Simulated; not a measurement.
# Sc4Pt6Si4, PBE: a self-consistent calculation at fixed positions

Program: an electronic-structure code (development build), plane waves with its own PAW datasets. The cell is disordered. It was generated, and needn't be a real material.

## Input

Lengths are in Å, energies in eV and positions fractional. Keys for the starting density, mixing and convergence are left out.

```yaml
crystal:
  lattice:
    - [6.22051, -0.486646, 0.006785]
    - [0.62234, 5.578908, -0.186931]
    - [0.774748, -0.155879, 6.745587]
  atoms:
    - { symbol: Sc, position: [0.246962, 0.272717, 0.016485] }
    - { symbol: Sc, position: [0.278449, 0.742102, 0.377889] }
    - { symbol: Sc, position: [0.773732, 0.285809, 0.015373] }
    - { symbol: Sc, position: [0.62959, 0.793627, 0.057033] }
    - { symbol: Pt, position: [0.484398, 0.161372, 0.324008] }
    - { symbol: Pt, position: [0.503726, 0.002073, 0.72924] }
    - { symbol: Pt, position: [0.237522, 0.739086, 0.912063] }
    - { symbol: Pt, position: [0.362262, 0.40836, 0.641183] }
    - { symbol: Pt, position: [0.091145, 0.294239, 0.406665] }
    - { symbol: Pt, position: [0.914464, 0.62971, 0.739308] }
    - { symbol: Si, position: [0.6735, 0.592533, 0.488392] }
    - { symbol: Si, position: [0.781434, 0.260569, 0.634043] }
    - { symbol: Si, position: [0.88708, 0.905615, 0.484836] }
    - { symbol: Si, position: [0.934954, 0.606268, 0.234196] }
kpoints:
  mp_grid: { grid: [3, 3, 3], shift: [0.0, 0.0, 0.5] }
magnetization:
  spin_polarized: false
scf:
  occupations: { method: fermi_dirac }
  lower_state_search: "off"
hamiltonian:
  pseudopotentials: { kind: paw }
  xc: pbe
basis:
  ecutwfc: 420
```

## Result

- Free energy: -86227.8398 eV per cell, -6159.1314 eV per atom (its zero depends on the PAW datasets)
- Energy extrapolated to zero smearing: -86227.6981 eV per cell
- Valence electrons: 168
- k-points at the start of the run: 14
- Spin: not polarised

Electrons near each atom are the smooth valence density's integral over a sphere (radii in Å: Sc 1.40, Pt 1.40, Si 1.40). The spheres may overlap, only waves up to 11 Å⁻¹ are summed, and the values aren't ionic charges.

| Atom | Electrons |
|---|---|
| Sc 1 | 9.70 |
| Sc 2 | 9.78 |
| Sc 3 | 9.75 |
| Sc 4 | 9.78 |
| Pt 5 | 17.20 |
| Pt 6 | 17.28 |
| Pt 7 | 17.15 |
| Pt 8 | 17.42 |
| Pt 9 | 17.39 |
| Pt 10 | 17.33 |
| Si 11 | 4.14 |
| Si 12 | 4.28 |
| Si 13 | 3.99 |
| Si 14 | 3.98 |

Long-wave Fourier components of the smooth valence density, as its integral over the cell times exp(-iG·r), in electrons:

| h k l | d, Å | Re | Im |
|---|---|---|---|
| 0 0 1 | 6.738 | -7.08 | 16.5 |
| 1 0 0 | 6.192 | -16.1 | -23.4 |
| 0 1 0 | 5.607 | -8.92 | -7.82 |
| 1 0 1 | 4.854 | -1.05 | 6.33 |
| 0 1 -1 | 4.414 | 24.2 | 25.9 |
| 1 0 -1 | 4.312 | 1.76 | 9.14 |
| 1 1 0 | 4.238 | -29.8 | 15.1 |
| 0 1 1 | 4.213 | -14.7 | 8.77 |
| 1 -1 0 | 4.079 | -22.1 | -1.79 |
| 1 -1 1 | 3.678 | -3.16 | -7.66 |
| 1 1 1 | 3.663 | -1.37 | -12.5 |
| 1 1 -1 | 3.517 | 21.1 | -3.42 |
| 0 0 2 | 3.369 | -2.95 | 13.3 |
| 1 -1 -1 | 3.328 | -17.3 | 5.01 |

This state isn't known to be the ground state.
